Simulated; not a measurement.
# Ca2H2Cl2, a composed functional: a self-consistent calculation at fixed positions

Program: an electronic-structure code (development build), plane waves with its own PAW datasets. The cell is a known structure type with other elements put in, at an estimated volume, with no exact symmetry. It was generated, and needn't be a real material.

## Input

Lengths are in Å, energies in eV and positions fractional. Keys for the starting density, mixing and convergence are left out.

```yaml
crystal:
  lattice:
    - [3.91595545, 0.0011595, -0.02001768]
    - [0.0011595, 3.86445413, -0.01379998]
    - [-0.03566346, -0.02458566, 6.96282318]
  atoms:
    - { symbol: Ca, position: [0.007146, 0.575625, 0.163151] }
    - { symbol: Ca, position: [0.512411, 0.075669, 0.855215] }
    - { symbol: H, position: [0.013939, 0.048545, 0.044984] }
    - { symbol: H, position: [0.520444, 0.512078, 0.042198] }
    - { symbol: Cl, position: [0.029603, 0.568283, 0.6858] }
    - { symbol: Cl, position: [0.483628, 0.941078, 0.344659] }
kpoints:
  mp_grid: { grid: [5, 5, 3], shift: [0.0, 0.0, 0.0] }
magnetization:
  spin_polarized: false
scf:
  occupations: { method: fermi_dirac }
  lower_state_search: "off"
hamiltonian:
  pseudopotentials: { kind: paw }
  xc: { exchange: { pbe: 0.87, slater: 0.13 }, correlation: vwn5 }
basis:
  ecutwfc: 420
```

## Result

- Free energy: -5882.7965 eV per cell, -980.4661 eV per atom (its zero depends on the PAW datasets)
- Energy extrapolated to zero smearing: -5882.7965 eV per cell
- Valence electrons: 36
- k-points at the start of the run: 38
- Spin: not polarised

Electrons near each atom are the smooth valence density's integral over a sphere (radii in Å: Ca 1.40, H 0.66, Cl 1.28). The spheres may overlap, only waves up to 11 Å⁻¹ are summed, and the values aren't ionic charges.

| Atom | Electrons |
|---|---|
| Ca 1 | 8.56 |
| Ca 2 | 8.40 |
| H 3 | 0.73 |
| H 4 | 0.73 |
| Cl 5 | 6.25 |
| Cl 6 | 6.28 |

Long-wave Fourier components of the smooth valence density, as its integral over the cell times exp(-iG·r), in electrons:

| h k l | d, Å | Re | Im |
|---|---|---|---|
| 0 0 1 | 6.962 | 5.76 | -0.61 |
| 1 0 0 | 3.916 | -0.04 | -1.13 |
| 0 1 0 | 3.864 | 0.05 | 3.50 |
| 0 0 2 | 3.481 | -7.37 | 0.46 |
| 1 0 -1 | 3.428 | 0.44 | 3.61 |
| 1 0 1 | 3.398 | -0.07 | -2.14 |
| 0 1 -1 | 3.389 | -4.52 | -4.26 |
| 0 1 1 | 3.369 | 4.00 | 0.27 |
| 1 1 0 | 2.751 | -12.7 | 5.24 |
| 1 -1 0 | 2.750 | -14.0 | -3.98 |
| 1 0 -2 | 2.615 | -1.32 | 14.5 |
| 0 1 -2 | 2.596 | -2.30 | -14.4 |
| 1 0 2 | 2.589 | -2.61 | -13.2 |
| 0 1 2 | 2.577 | 5.64 | 10.4 |

This state isn't known to be the ground state.
